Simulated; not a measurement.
# HgPd, a composed functional: a self-consistent calculation at fixed positions

Program: an electronic-structure code (development build), plane waves with its own PAW datasets. The cell is a known structure type with other elements put in, then strained and with its atoms displaced. It was generated, and needn't be a real material.

## Input

Lengths are in Å, energies in eV and positions fractional. Keys for the starting density, mixing and convergence are left out.

```yaml
crystal:
  lattice:
    - [2.945243, 0.000312, -0.006804]
    - [0.000312, 2.944232, 0.006989]
    - [-0.00876, 0.008998, 3.78667]
  atoms:
    - { symbol: Hg, position: [0.050988, 0.985771, 0.00141] }
    - { symbol: Pd, position: [0.497345, 0.503823, 0.470926] }
kpoints:
  mp_grid: { grid: [6, 6, 5], shift: [0.0, 0.0, 0.5] }
magnetization:
  spin_polarized: false
scf:
  occupations: { method: fermi_dirac }
  lower_state_search: "off"
hamiltonian:
  pseudopotentials: { kind: paw }
  xc: { exchange: r2scan, correlation: pbe }
basis:
  ecutwfc: 500
```

## Result

- Free energy: -20811.8000 eV per cell, -10405.9000 eV per atom (its zero depends on the PAW datasets)
- Energy extrapolated to zero smearing: -20811.7888 eV per cell
- Valence electrons: 38
- k-points at the start of the run: 92
- Spin: not polarised

Electrons near each atom are the smooth valence density's integral over a sphere (radii in Å: Hg 1.40, Pd 1.40). The spheres may overlap, only waves up to 11 Å⁻¹ are summed, and the values aren't ionic charges.

| Atom | Electrons |
|---|---|
| Hg 1 | 18.80 |
| Pd 2 | 17.41 |

Long-wave Fourier components of the smooth valence density, as its integral over the cell times exp(-iG·r), in electrons:

| h k l | d, Å | Re | Im |
|---|---|---|---|
| 0 0 1 | 3.787 | 1.27 | -2.61 |
| 1 0 0 | 2.945 | 0.17 | -4.08 |
| 0 1 0 | 2.944 | 0.75 | 1.38 |
| 1 0 -1 | 2.330 | 18.2 | -4.47 |
| 0 1 1 | 2.330 | 18.6 | 2.22 |
| 1 0 1 | 2.320 | 18.0 | -1.29 |
| 0 1 -1 | 2.319 | 18.4 | -0.93 |
| 1 1 0 | 2.083 | 16.0 | -1.95 |
| 1 -1 0 | 2.082 | 15.5 | -2.97 |
| 0 0 2 | 1.893 | 13.5 | 2.31 |
| 1 -1 -1 | 1.829 | -0.23 | -1.70 |
| 1 1 1 | 1.825 | 0.14 | -2.71 |
| 1 1 -1 | 1.825 | 0.19 | -0.25 |
| 1 -1 1 | 1.819 | -0.18 | -4.11 |

This state isn't known to be the ground state.
